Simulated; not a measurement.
# BRu, r2SCAN: a self-consistent calculation at fixed positions

Program: an electronic-structure code (development build), plane waves with its own PAW datasets. The system is an isolated atom, molecule or cluster in a periodic box.

## Input

Lengths are in Å, energies in eV and positions fractional. Keys for the starting density, mixing and convergence are left out.

```yaml
crystal:
  lattice:
    - [10.475411, 0.0, 0.0]
    - [0.0, 11.205313, 0.0]
    - [0.0, 0.0, 14.74177]
  atoms:
    - { symbol: B, position: [0.0101, 0.821975, 0.867413] }
    - { symbol: Ru, position: [0.11973, 0.839086, 0.664504] }
kpoints:
  mp_grid: { grid: [1, 1, 1], shift: [0.0, 0.0, 0.0] }
magnetization:
  spin_polarized: false
scf:
  occupations: { method: fermi_dirac }
  lower_state_search: "off"
hamiltonian:
  pseudopotentials: { kind: paw }
  xc: r2scan
basis:
  ecutwfc: 500
```

## Result

- Free energy: -6033.2407 eV per cell, -3016.6204 eV per atom (its zero depends on the PAW datasets)
- Energy extrapolated to zero smearing: -6033.0567 eV per cell
- Valence electrons: 19
- k-points at the start of the run: 1
- Spin: not polarised

Electrons near each atom are the smooth valence density's integral over a sphere (radii in Å: B 1.15, Ru 1.40). The spheres may overlap, only waves up to 11 Å⁻¹ are summed, and the values aren't ionic charges.

| Atom | Electrons |
|---|---|
| B 1 | 1.83 |
| Ru 2 | 14.57 |

Long-wave Fourier components of the smooth valence density, as its integral over the cell times exp(-iG·r), in electrons:

| h k l | d, Å | Re | Im |
|---|---|---|---|
| 0 0 1 | 14.742 | -5.99 | 15.5 |
| 0 1 0 | 11.205 | 9.38 | 15.5 |
| 1 0 0 | 10.475 | 13.9 | -10.6 |
| 0 1 1 | 8.921 | -16.0 | 2.88 |
| 0 1 -1 | 8.921 | 9.45 | -12.5 |
| 1 0 1 | 8.539 | 5.13 | 16.4 |
| 1 0 -1 | 8.539 | -12.6 | -6.24 |
| 1 1 0 | 7.652 | 15.5 | 6.04 |
| 1 -1 0 | 7.652 | -1.80 | -16.8 |
| 0 0 2 | 7.371 | -7.22 | -10.2 |
| 1 1 1 | 6.792 | -11.0 | 12.4 |
| 1 1 -1 | 6.792 | -1.48 | -13.2 |
| 1 -1 1 | 6.792 | 15.9 | 3.97 |
| 1 -1 -1 | 6.792 | -11.8 | 7.27 |

A later search on this cell and these settings reached a state 4.4 meV per atom lower, so the state above isn't the ground state.
